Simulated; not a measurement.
# Cr2O2Br2, r2SCAN with spin-orbit coupling: a self-consistent calculation at fixed positions

Program: an electronic-structure code (development build), plane waves with its own PAW datasets. The cell matches entry 1534386 of the Crystallography Open Database, at 1.016 times its volume per atom.

## Input

Lengths are in Å, energies in eV and positions fractional. Keys for the starting density, mixing and convergence are left out.

```yaml
crystal:
  lattice:
    - [3.884118, 0.0, 0.0]
    - [0.0, 3.249669, 0.0]
    - [0.0, 0.0, 8.405702]
  atoms:
    - { symbol: Cr, position: [0.25, 0.25, 0.102], spin: 3, spin_axis: [0.68609, -0.38384, 0.61802] }
    - { symbol: Cr, position: [0.75, 0.75, 0.898], spin: 3, spin_axis: [0.68609, -0.38384, 0.61802] }
    - { symbol: O, position: [0.25, 0.75, 0.965] }
    - { symbol: O, position: [0.75, 0.25, 0.035] }
    - { symbol: Br, position: [0.25, 0.75, 0.32] }
    - { symbol: Br, position: [0.75, 0.25, 0.68] }
kpoints:
  mp_grid: { grid: [5, 6, 2], shift: [0.0, 0.5, 0.5] }
magnetization:
  noncollinear: true
  spin_orbit: true
scf:
  occupations: { method: fermi_dirac, width: 0.0267 }
hamiltonian:
  pseudopotentials: { kind: paw_fr }
  xc: r2scan
basis:
  ecutwfc: 500
```

## Result

- Free energy: -13484.7191 eV per cell, -2247.4532 eV per atom (its zero depends on the PAW datasets)
- Energy extrapolated to zero smearing: -13484.7191 eV per cell
- Valence electrons: 54
- k-points at the start of the run: 30
- Spin: spinor wavefunctions
- Total spin moment of the cell: about (4.1, -2.3, 3.7) μB

Electrons near each atom are the smooth valence density's integral over a sphere (radii in Å: Cr 1.40, O 0.95, Br 1.40). The spheres may overlap, only waves up to 11 Å⁻¹ are summed, and the values aren't ionic charges. The spin moments are the program's own, under a smooth weight round each atom that overlaps its neighbours', so an atom can show some of a neighbour's spin and they needn't add up to the total.

| Atom | Electrons | Spin moment (x, y, z), μB |
|---|---|---|
| Cr 1 | 13.73 | 1.81, -1.01, 1.63 |
| Cr 2 | 13.73 | 1.81, -1.01, 1.63 |
| O 3 | 5.79 | 0.32, -0.18, 0.28 |
| O 4 | 5.79 | 0.32, -0.18, 0.28 |
| Br 5 | 6.20 | 0.02, -0.01, 0.02 |
| Br 6 | 6.20 | 0.02, -0.01, 0.02 |

Long-wave Fourier components of the smooth valence density, as its integral over the cell times exp(-iG·r), in electrons:

| h k l | d, Å | Re | Im |
|---|---|---|---|
| 0 0 1 | 8.406 | 26.9 | 0.00 |
| 0 0 2 | 4.203 | 9.89 | 0.00 |
| 1 0 1 | 3.526 | -16.6 | 0.00 |
| 1 0 -1 | 3.526 | 16.6 | 0.00 |
| 0 1 1 | 3.031 | -7.78 | 0.00 |
| 0 1 -1 | 3.031 | 7.78 | 0.00 |
| 1 0 2 | 2.853 | -9.65 | 0.00 |
| 1 0 -2 | 2.853 | 9.65 | 0.00 |
| 0 0 3 | 2.802 | 5.52 | 0.00 |
| 0 1 2 | 2.571 | -22.5 | 0.00 |
| 0 1 -2 | 2.571 | 22.5 | 0.00 |
| 1 1 0 | 2.492 | -4.73 | 0.00 |
| 1 -1 0 | 2.492 | 4.73 | 0.00 |
| 1 1 1 | 2.390 | -6.65 | 0.00 |

This state isn't known to be the ground state.
